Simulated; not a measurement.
# Hg4O4Pb2, r2SCAN with spin-orbit coupling: a self-consistent calculation at fixed positions

Program: an electronic-structure code (development build), plane waves with its own PAW datasets. The cell is a known structure type with other elements put in, at an estimated volume. It was generated, and needn't be a real material.

## Input

Lengths are in Å, energies in eV and positions fractional. Keys for the starting density, mixing and convergence are left out.

```yaml
crystal:
  lattice:
    - [3.004953, 4.626836, 3.473392]
    - [6.457927, 0.0, 0.0]
    - [-3.004953, 4.626836, -3.473392]
  atoms:
    - { symbol: Hg, position: [0.0, 0.5, 0.5] }
    - { symbol: Hg, position: [0.0, 0.0, 0.5] }
    - { symbol: O, position: [0.641, 0.865, 0.749] }
    - { symbol: O, position: [0.249, 0.635, 0.141] }
    - { symbol: O, position: [0.359, 0.135, 0.251] }
    - { symbol: O, position: [0.751, 0.365, 0.859] }
    - { symbol: Pb, position: [0.375, 0.75, 0.875] }
    - { symbol: Pb, position: [0.625, 0.25, 0.125] }
    - { symbol: Hg, position: [0.5, 0.0, 0.5] }
    - { symbol: Hg, position: [0.0, 0.5, 0.0] }
kpoints:
  mp_grid: { grid: [3, 4, 3], shift: [0.0, 0.5, 0.0] }
magnetization:
  noncollinear: true
  spin_orbit: true
scf:
  occupations: { method: fermi_dirac }
hamiltonian:
  pseudopotentials: { kind: paw_fr }
  xc: r2scan
basis:
  ecutwfc: 500
```

## Result

- Free energy: -81253.0781 eV per cell, -8125.3078 eV per atom (its zero depends on the PAW datasets)
- Energy extrapolated to zero smearing: -81253.0179 eV per cell
- Valence electrons: 132
- k-points at the start of the run: 12
- Spin: spinor wavefunctions, with every site's spin moment under 0.01 μB

Electrons near each atom are the smooth valence density's integral over a sphere (radii in Å: Hg 1.40, O 0.95, Pb 1.40). The spheres may overlap, only waves up to 11 Å⁻¹ are summed, and the values aren't ionic charges.

| Atom | Electrons |
|---|---|
| Hg 1 | 18.54 |
| Hg 2 | 18.54 |
| O 3 | 5.54 |
| O 4 | 5.54 |
| O 5 | 5.54 |
| O 6 | 5.54 |
| Pb 7 | 11.85 |
| Pb 8 | 11.85 |
| Hg 9 | 18.54 |
| Hg 10 | 18.54 |

Long-wave Fourier components of the smooth valence density, as its integral over the cell times exp(-iG·r), in electrons:

| h k l | d, Å | Re | Im |
|---|---|---|---|
| 0 0 1 | 5.556 | -11.4 | 0.00 |
| 1 0 0 | 5.556 | 11.4 | 0.00 |
| 1 1 0 | 5.288 | -21.0 | 0.00 |
| 0 1 -1 | 5.288 | -21.0 | 0.00 |
| 1 0 1 | 4.627 | -16.6 | 0.00 |
| 1 0 -1 | 3.473 | -2.09 | 0.00 |
| 1 1 1 | 3.359 | 25.8 | 0.00 |
| 1 -1 1 | 3.359 | -25.8 | 0.00 |
| 2 1 0 | 3.255 | -4.24 | 0.00 |
| 0 1 -2 | 3.255 | 4.24 | 0.00 |
| 1 2 -1 | 3.222 | 2.57 | 0.00 |
| 0 1 1 | 2.976 | -40.7 | 0.00 |
| 1 -1 0 | 2.976 | -40.7 | 0.00 |
| 1 2 0 | 2.852 | 19.4 | 0.00 |

This state isn't known to be the ground state.
